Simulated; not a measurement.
# CoN, PBE +U: a self-consistent calculation at fixed positions

Program: an electronic-structure code (development build), plane waves with its own PAW datasets. The cell is a known structure type with other elements put in, at an estimated volume. It was generated, and needn't be a real material.

## Input

Lengths are in Å, energies in eV and positions fractional. Keys for the starting density, mixing and convergence are left out.

```yaml
crystal:
  lattice:
    - [0.0, 2.1706524, 2.1706524]
    - [2.1706524, 0.0, 2.1706524]
    - [2.1706524, 2.1706524, 0.0]
  atoms:
    - { symbol: Co, position: [0.0, 0.0, 0.0], spin: 4.0 }
    - { symbol: "N", position: [0.25, 0.25, 0.25] }
kpoints:
  mp_grid: { grid: [7, 7, 7], shift: [0.0, 0.0, 0.0] }
magnetization:
  spin_polarized: true
scf:
  occupations: { method: gaussian, width: 0.0322 }
hamiltonian:
  pseudopotentials: { kind: paw }
  xc: pbe
  hubbard:
    projectors: all-electron-ortho-atomic
    sites: [{ species: Co, l: d, u_eff: 2.6 }]
basis:
  ecutwfc: 420
```

## Result

- Free energy: -5507.7655 eV per cell, -2753.8827 eV per atom (its zero depends on the PAW datasets)
- Energy extrapolated to zero smearing: -5507.7650 eV per cell
- Valence electrons: 22
- k-points at the start of the run: 20
- Spin: collinear
- Total spin moment of the cell: about 1.0 μB

Electrons near each atom are the smooth valence density's integral over a sphere (radii in Å: Co 1.39, N 1.02). The spheres may overlap, only waves up to 11 Å⁻¹ are summed, and the values aren't ionic charges. The spin moments are the program's own, from other spheres that don't overlap.

| Atom | Electrons | Spin moment, μB |
|---|---|---|
| Co 1 | 17.57 | 1.00 |
| N 2 | 4.93 | -0.10 |

Eigenvalues of the Hubbard occupation matrices (spin up; spin down):

- Co 1 3d: 0.82 0.82 0.82 0.92 0.92; 0.45 0.45 0.45 0.94 0.94

Long-wave Fourier components of the smooth valence density, as its integral over the cell times exp(-iG·r), in electrons:

| h k l | d, Å | Re | Im |
|---|---|---|---|
| 0 0 1 | 2.506 | 11.3 | -2.84 |
| 0 1 0 | 2.506 | 11.3 | -2.84 |
| 1 0 0 | 2.506 | 11.3 | -2.84 |
| 1 1 1 | 2.506 | 11.3 | 2.84 |
| 0 1 1 | 2.171 | 7.92 | 0.00 |
| 1 0 1 | 2.171 | 7.92 | 0.00 |
| 1 1 0 | 2.171 | 7.92 | 0.00 |
| 0 1 -1 | 1.535 | 8.38 | 0.00 |
| 1 0 -1 | 1.535 | 8.38 | 0.00 |
| 1 1 2 | 1.535 | 8.38 | 0.00 |
| 1 -1 0 | 1.535 | 8.38 | 0.00 |
| 1 2 1 | 1.535 | 8.38 | 0.00 |
| 2 1 1 | 1.535 | 8.38 | 0.00 |
| 0 1 2 | 1.309 | 5.85 | 0.61 |

This state isn't known to be the ground state.
